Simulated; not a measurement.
# Ta2I4O2, PBEsol: a self-consistent calculation at fixed positions

Program: an electronic-structure code (development build), plane waves with its own PAW datasets. The cell is strained, with displaced atoms. It was generated, and needn't be a real material.

## Input

Lengths are in Å, energies in eV and positions fractional. Keys for the starting density, mixing and convergence are left out.

```yaml
crystal:
  lattice:
    - [0.023956, 3.954235, -0.016059]
    - [7.595068, -1.929658, 0.073307]
    - [1.90221, 0.042187, -7.186206]
  atoms:
    - { symbol: Ta, position: [0.967344, 0.982483, 0.688719] }
    - { symbol: Ta, position: [0.030294, 0.024255, 0.28307] }
    - { symbol: I, position: [0.115539, 0.269967, 0.916018] }
    - { symbol: I, position: [0.886637, 0.72081, 0.069066] }
    - { symbol: I, position: [0.132442, 0.296922, 0.410651] }
    - { symbol: I, position: [0.826011, 0.690221, 0.577762] }
    - { symbol: O, position: [0.500559, 0.994616, 0.718111] }
    - { symbol: O, position: [0.535483, 0.010467, 0.286949] }
kpoints:
  mp_grid: { grid: [5, 3, 3], shift: [0.0, 0.5, 0.0] }
magnetization:
  spin_polarized: false
scf:
  occupations: { method: fermi_dirac }
  lower_state_search: "off"
hamiltonian:
  pseudopotentials: { kind: paw }
  xc: pbesol
basis:
  ecutwfc: 420
```

## Result

- Free energy: -50468.2114 eV per cell, -6308.5264 eV per atom (its zero depends on the PAW datasets)
- Energy extrapolated to zero smearing: -50468.2088 eV per cell
- Valence electrons: 106
- k-points at the start of the run: 23
- Spin: not polarised

Electrons near each atom are the smooth valence density's integral over a sphere (radii in Å: Ta 1.40, I 1.40, O 0.95). The spheres may overlap, only waves up to 11 Å⁻¹ are summed, and the values aren't ionic charges.

| Atom | Electrons |
|---|---|
| Ta 1 | 11.44 |
| Ta 2 | 11.44 |
| I 3 | 15.10 |
| I 4 | 15.08 |
| I 5 | 15.26 |
| I 6 | 15.19 |
| O 7 | 5.69 |
| O 8 | 5.70 |

Long-wave Fourier components of the smooth valence density, as the integral over the cell of the density times exp(-iG·r), in electrons:

| h k l | d, Å | Re | Im |
|---|---|---|---|
| 0 1 0 | 7.370 | 19.1 | -1.16 |
| 0 0 1 | 7.202 | -8.21 | -0.23 |
| 0 1 1 | 5.938 | -7.85 | -0.21 |
| 0 1 -1 | 4.612 | -0.64 | 0.71 |
| 1 0 0 | 3.828 | 37.9 | 2.97 |
| 1 -1 0 | 3.810 | 33.2 | 2.32 |
| 0 2 0 | 3.685 | -15.9 | -3.82 |
| 0 2 1 | 3.670 | -11.5 | 0.07 |
| 0 1 2 | 3.607 | 11.9 | 2.43 |
| 0 0 2 | 3.601 | 3.43 | 0.13 |
| 1 0 1 | 3.487 | -2.43 | -3.64 |
| 1 -1 -1 | 3.448 | -3.17 | -2.62 |
| 1 -1 1 | 3.292 | -3.03 | -1.19 |
| 1 0 -1 | 3.283 | 5.51 | -0.57 |

This state isn't known to be the ground state.
